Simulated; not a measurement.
# CsHgCl3, r2SCAN: a self-consistent calculation at fixed positions

Program: an electronic-structure code (development build), plane waves with its own PAW datasets. The cell is strained, with displaced atoms. It was generated, and needn't be a real material.

## Input

Lengths are in Å, energies in eV and positions fractional. Keys for the starting density, mixing and convergence are left out.

```yaml
crystal:
  lattice:
    - [5.397626, 0.118711, -0.045426]
    - [0.118711, 5.442069, 0.093347]
    - [-0.045426, 0.093347, 5.422743]
  atoms:
    - { symbol: Cs, position: [0.001005, 0.99879, 0.001114] }
    - { symbol: Hg, position: [0.499123, 0.501856, 0.502315] }
    - { symbol: Cl, position: [0.997364, 0.499379, 0.503703] }
    - { symbol: Cl, position: [0.502641, 0.00338, 0.49974] }
    - { symbol: Cl, position: [0.495807, 0.50198, 0.990357] }
kpoints:
  mp_grid: { grid: [4, 4, 4], shift: [0.0, 0.0, 0.5] }
magnetization:
  spin_polarized: false
scf:
  occupations: { method: fermi_dirac }
  lower_state_search: "off"
hamiltonian:
  pseudopotentials: { kind: paw }
  xc: r2scan
basis:
  ecutwfc: 500
```

## Result

- Free energy: -22771.3632 eV per cell, -4554.2726 eV per atom (its zero depends on the PAW datasets)
- Energy extrapolated to zero smearing: -22771.3585 eV per cell
- Valence electrons: 50
- k-points at the start of the run: 32
- Spin: not polarised

Electrons near each atom are the smooth valence density's integral over a sphere (radii in Å: Cs 1.40, Hg 1.40, Cl 1.28). The spheres may overlap, only waves up to 11 Å⁻¹ are summed, and the values aren't ionic charges.

| Atom | Electrons |
|---|---|
| Cs 1 | 6.67 |
| Hg 2 | 18.34 |
| Cl 3 | 6.18 |
| Cl 4 | 6.18 |
| Cl 5 | 6.19 |

Long-wave Fourier components of the smooth valence density, as its integral over the cell times exp(-iG·r), in electrons:

| h k l | d, Å | Re | Im |
|---|---|---|---|
| 0 1 0 | 5.436 | -16.5 | 0.17 |
| 0 0 1 | 5.420 | -16.5 | 0.68 |
| 1 0 0 | 5.393 | -16.5 | -0.09 |
| 1 1 0 | 3.916 | 14.6 | 0.06 |
| 0 1 1 | 3.907 | 14.5 | -0.61 |
| 1 0 -1 | 3.858 | 14.4 | 0.19 |
| 1 0 1 | 3.789 | 14.3 | -0.63 |
| 0 1 -1 | 3.773 | 14.2 | 0.67 |
| 1 -1 0 | 3.747 | 14.2 | 0.28 |
| 1 1 1 | 3.193 | 1.76 | 0.39 |
| 1 1 -1 | 3.156 | 1.62 | -0.25 |
| 1 -1 -1 | 3.136 | 1.55 | -0.37 |
| 1 -1 1 | 3.030 | 1.12 | 0.25 |
| 0 2 0 | 2.718 | 22.8 | -0.41 |

This state isn't known to be the ground state.
